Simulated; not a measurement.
# Zn2Pd4, PBE: a self-consistent calculation at fixed positions

Program: an electronic-structure code (development build), plane waves with its own PAW datasets. The cell is a known structure type with other elements put in, at an estimated volume. It was generated, and needn't be a real material.

## Input

Lengths are in Å, energies in eV and positions fractional. Keys for the starting density, mixing and convergence are left out.

```yaml
crystal:
  lattice:
    - [0.0, 3.475798, 3.475798]
    - [3.475798, 0.0, 3.475798]
    - [3.475798, 3.475798, 0.0]
  atoms:
    - { symbol: Zn, position: [0.0, 0.0, 0.0] }
    - { symbol: Zn, position: [0.25, 0.25, 0.25] }
    - { symbol: Pd, position: [0.625, 0.625, 0.625] }
    - { symbol: Pd, position: [0.125, 0.625, 0.625] }
    - { symbol: Pd, position: [0.625, 0.625, 0.125] }
    - { symbol: Pd, position: [0.625, 0.125, 0.625] }
kpoints:
  mp_grid: { grid: [5, 5, 5], shift: [0.0, 0.0, 0.0] }
magnetization:
  spin_polarized: false
scf:
  occupations: { method: fermi_dirac }
  lower_state_search: "off"
hamiltonian:
  pseudopotentials: { kind: paw }
  xc: pbe
basis:
  ecutwfc: 420
```

## Result

- Free energy: -34528.0106 eV per cell, -5754.6684 eV per atom (its zero depends on the PAW datasets)
- Energy extrapolated to zero smearing: -34527.9148 eV per cell
- Valence electrons: 96
- k-points at the start of the run: 10
- Spin: not polarised

Electrons near each atom are the smooth valence density's integral over a sphere (radii in Å: Zn 1.40, Pd 1.40). The spheres may overlap, only waves up to 11 Å⁻¹ are summed, and the values aren't ionic charges.

| Atom | Electrons |
|---|---|
| Zn 1 | 11.17 |
| Zn 2 | 11.17 |
| Pd 3 | 17.78 |
| Pd 4 | 17.78 |
| Pd 5 | 17.78 |
| Pd 6 | 17.78 |

Long-wave Fourier components of the smooth valence density, as its integral over the cell times exp(-iG·r), in electrons:

| h k l | d, Å | Re | Im |
|---|---|---|---|
| 0 0 1 | 4.013 | -10.1 | 10.1 |
| 0 1 0 | 4.013 | -10.1 | 10.1 |
| 1 0 0 | 4.013 | -10.1 | 10.1 |
| 1 1 1 | 4.013 | -10.1 | -10.1 |
| 0 1 -1 | 2.458 | 14.8 | 0.00 |
| 1 0 -1 | 2.458 | 14.8 | 0.00 |
| 1 1 2 | 2.458 | 14.8 | 0.00 |
| 1 2 1 | 2.458 | 14.8 | 0.00 |
| 1 -1 0 | 2.458 | 14.8 | 0.00 |
| 2 1 1 | 2.458 | 14.8 | 0.00 |
| 0 1 2 | 2.096 | 17.8 | 17.8 |
| 0 2 1 | 2.096 | 17.8 | 17.8 |
| 1 0 2 | 2.096 | 17.8 | 17.8 |
| 1 1 -1 | 2.096 | 17.8 | -17.8 |

This state isn't known to be the ground state.
